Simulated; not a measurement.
# C4Ba2Cu2, PBE: a self-consistent calculation at fixed positions

Program: an electronic-structure code (development build), plane waves with its own PAW datasets. The cell is a known structure type with other elements put in, at an estimated volume. It was generated, and needn't be a real material.

## Input

Lengths are in Å, energies in eV and positions fractional. Keys for the starting density, mixing and convergence are left out.

```yaml
crystal:
  lattice:
    - [4.955843, 0.0, 0.0]
    - [0.0, 4.955843, 0.0]
    - [0.0, 0.0, 7.679144]
  atoms:
    - { symbol: C, position: [0.1223, 0.5, 0.5] }
    - { symbol: C, position: [0.5, 0.1223, 0.0] }
    - { symbol: C, position: [0.8777, 0.5, 0.5] }
    - { symbol: C, position: [0.5, 0.8777, 0.0] }
    - { symbol: Ba, position: [0.0, 0.0, 0.25] }
    - { symbol: Ba, position: [0.0, 0.0, 0.75] }
    - { symbol: Cu, position: [0.5, 0.5, 0.0] }
    - { symbol: Cu, position: [0.5, 0.5, 0.5] }
kpoints:
  mp_grid: { grid: [4, 4, 3], shift: [0.0, 0.0, 0.0] }
magnetization:
  spin_polarized: false
scf:
  occupations: { method: gaussian, width: 0.0977 }
  lower_state_search: "off"
hamiltonian:
  pseudopotentials: { kind: paw }
  xc: pbe
basis:
  ecutwfc: 420
```

## Result

- Free energy: -26151.8449 eV per cell, -3268.9806 eV per atom (its zero depends on the PAW datasets)
- Energy extrapolated to zero smearing: -26151.8291 eV per cell
- Valence electrons: 74
- k-points at the start of the run: 12
- Spin: not polarised

Electrons near each atom are the smooth valence density's integral over a sphere (radii in Å: C 1.06, Ba 1.40, Cu 1.40). The spheres may overlap, only waves up to 11 Å⁻¹ are summed, and the values aren't ionic charges.

| Atom | Electrons |
|---|---|
| C 1 | 4.41 |
| C 2 | 4.41 |
| C 3 | 4.41 |
| C 4 | 4.41 |
| Ba 5 | 7.31 |
| Ba 6 | 7.31 |
| Cu 7 | 18.87 |
| Cu 8 | 18.87 |

Long-wave Fourier components of the smooth valence density, as its integral over the cell times exp(-iG·r), in electrons:

| h k l | d, Å | Re | Im |
|---|---|---|---|
| 0 1 0 | 4.956 | -23.4 | 0.00 |
| 1 0 0 | 4.956 | -23.4 | 0.00 |
| 0 1 1 | 4.164 | 10.5 | 0.00 |
| 0 1 -1 | 4.164 | 10.5 | 0.00 |
| 1 0 1 | 4.164 | -10.5 | 0.00 |
| 1 0 -1 | 4.164 | -10.5 | 0.00 |
| 0 0 2 | 3.840 | 33.9 | 0.00 |
| 1 1 0 | 3.504 | 31.8 | 0.00 |
| 1 -1 0 | 3.504 | 31.8 | 0.00 |
| 0 1 2 | 3.035 | -37.6 | 0.00 |
| 0 1 -2 | 3.035 | -37.6 | 0.00 |
| 1 0 2 | 3.035 | -37.6 | 0.00 |
| 1 0 -2 | 3.035 | -37.6 | 0.00 |
| 1 1 2 | 2.588 | 16.2 | 0.00 |

This state isn't known to be the ground state.
